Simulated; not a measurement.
# YNi2, PBE: a self-consistent calculation at fixed positions

Program: an electronic-structure code (development build), plane waves with its own PAW datasets. The cell is a known structure type with other elements put in, at an estimated volume. It was generated, and needn't be a real material.

## Input

Lengths are in Å, energies in eV and positions fractional. Keys for the starting density, mixing and convergence are left out.

```yaml
crystal:
  lattice:
    - [0.0, 3.374917, 0.0]
    - [3.374917, 0.0, 0.0]
    - [1.687459, 1.687459, -4.223267]
  atoms:
    - { symbol: "Y", position: [0.0, 0.0, 0.0] }
    - { symbol: Ni, position: [0.326, 0.326, 0.348] }
    - { symbol: Ni, position: [0.674, 0.674, 0.652] }
kpoints:
  mp_grid: { grid: [6, 6, 4], shift: [0.5, 0.5, 0.0] }
magnetization:
  spin_polarized: false
scf:
  occupations: { method: fermi_dirac }
  lower_state_search: "off"
hamiltonian:
  pseudopotentials: { kind: paw }
  xc: pbe
basis:
  ecutwfc: 420
```

## Result

- Free energy: -15528.4898 eV per cell, -5176.1633 eV per atom (its zero depends on the PAW datasets)
- Energy extrapolated to zero smearing: -15528.4377 eV per cell
- Valence electrons: 47
- k-points at the start of the run: 45
- Spin: not polarised

Electrons near each atom are the smooth valence density's integral over a sphere (radii in Å: Y 1.40, Ni 1.38). The spheres may overlap, only waves up to 11 Å⁻¹ are summed, and the values aren't ionic charges.

| Atom | Electrons |
|---|---|
| Y 1 | 9.13 |
| Ni 2 | 17.56 |
| Ni 3 | 17.56 |

Long-wave Fourier components of the smooth valence density, as the integral over the cell of the density times exp(-iG·r), in electrons:

| h k l | d, Å | Re | Im |
|---|---|---|---|
| 0 0 1 | 4.223 | -10.6 | 0.00 |
| 0 1 0 | 3.134 | -7.28 | 0.00 |
| 0 1 1 | 3.134 | -7.28 | 0.00 |
| 1 0 0 | 3.134 | -7.28 | 0.00 |
| 1 0 1 | 3.134 | -7.28 | 0.00 |
| 1 1 1 | 2.386 | 27.8 | 0.00 |
| 1 -1 0 | 2.386 | 27.8 | 0.00 |
| 0 1 -1 | 2.162 | 25.3 | 0.00 |
| 1 0 -1 | 2.162 | 25.3 | 0.00 |
| 0 1 2 | 2.162 | 25.3 | 0.00 |
| 1 0 2 | 2.162 | 25.3 | 0.00 |
| 0 0 2 | 2.112 | -4.17 | 0.00 |
| 1 1 0 | 2.078 | -9.34 | 0.00 |
| 1 1 2 | 2.078 | -9.34 | 0.00 |

This state isn't known to be the ground state. Spin polarisation was switched off, and a magnetic state may lie much lower.
